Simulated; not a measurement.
# Zn2Ni4Tl8, r2SCAN: a self-consistent calculation at fixed positions

Program: an electronic-structure code (development build), plane waves with its own PAW datasets. The cell is a known structure type with other elements put in, at an estimated volume. It was generated, and needn't be a real material.

## Input

Lengths are in Å, energies in eV and positions fractional. Keys for the starting density, mixing and convergence are left out.

```yaml
crystal:
  lattice:
    - [0.0, 5.468297, 5.468297]
    - [5.468297, 0.0, 5.468297]
    - [5.468297, 5.468297, 0.0]
  atoms:
    - { symbol: Zn, position: [0.125, 0.125, 0.125] }
    - { symbol: Zn, position: [0.875, 0.875, 0.875] }
    - { symbol: Ni, position: [0.5, 0.5, 0.5] }
    - { symbol: Ni, position: [0.0, 0.5, 0.5] }
    - { symbol: Ni, position: [0.5, 0.5, 0.0] }
    - { symbol: Ni, position: [0.5, 0.0, 0.5] }
    - { symbol: Tl, position: [0.2605, 0.2605, 0.2605] }
    - { symbol: Tl, position: [0.2815, 0.7395, 0.7395] }
    - { symbol: Tl, position: [0.2605, 0.2605, 0.7185] }
    - { symbol: Tl, position: [0.7395, 0.2815, 0.7395] }
    - { symbol: Tl, position: [0.7185, 0.2605, 0.2605] }
    - { symbol: Tl, position: [0.7395, 0.7395, 0.7395] }
    - { symbol: Tl, position: [0.2605, 0.7185, 0.2605] }
    - { symbol: Tl, position: [0.7395, 0.7395, 0.2815] }
kpoints:
  mp_grid: { grid: [3, 3, 3], shift: [0.0, 0.0, 0.0] }
magnetization:
  spin_polarized: false
scf:
  occupations: { method: fermi_dirac }
  lower_state_search: "off"
hamiltonian:
  pseudopotentials: { kind: paw }
  xc: r2scan
basis:
  ecutwfc: 500
```

## Result

- Free energy: -121695.6117 eV per cell, -8692.5437 eV per atom (its zero depends on the PAW datasets)
- Energy extrapolated to zero smearing: -121695.5144 eV per cell
- Valence electrons: 200
- k-points at the start of the run: 4
- Spin: not polarised

Electrons near each atom are the smooth valence density's integral over a sphere (radii in Å: Zn 1.40, Ni 1.38, Tl 1.40). The spheres may overlap, only waves up to 11 Å⁻¹ are summed, and the values aren't ionic charges.

| Atom | Electrons |
|---|---|
| Zn 1 | 11.39 |
| Zn 2 | 11.39 |
| Ni 3 | 17.68 |
| Ni 4 | 17.68 |
| Ni 5 | 17.68 |
| Ni 6 | 17.68 |
| Tl 7 | 11.41 |
| Tl 8 | 11.41 |
| Tl 9 | 11.41 |
| Tl 10 | 11.41 |
| Tl 11 | 11.41 |
| Tl 12 | 11.41 |
| Tl 13 | 11.41 |
| Tl 14 | 11.41 |

Long-wave Fourier components of the smooth valence density, as its integral over the cell times exp(-iG·r), in electrons:

| h k l | d, Å | Re | Im |
|---|---|---|---|
| 0 0 1 | 6.314 | -26.9 | 0.00 |
| 0 1 0 | 6.314 | -26.9 | 0.00 |
| 1 0 0 | 6.314 | -26.9 | 0.00 |
| 1 1 1 | 6.314 | 26.9 | 0.00 |
| 0 1 -1 | 3.867 | 20.1 | 0.00 |
| 1 0 -1 | 3.867 | 20.1 | 0.00 |
| 1 1 2 | 3.867 | -20.1 | 0.00 |
| 1 2 1 | 3.867 | -20.1 | 0.00 |
| 1 -1 0 | 3.867 | 20.1 | 0.00 |
| 2 1 1 | 3.867 | -20.1 | 0.00 |
| 0 1 2 | 3.297 | -39.0 | 0.00 |
| 0 2 1 | 3.297 | -39.0 | 0.00 |
| 1 0 2 | 3.297 | -39.0 | 0.00 |
| 1 1 -1 | 3.297 | 39.0 | 0.00 |

This state isn't known to be the ground state.
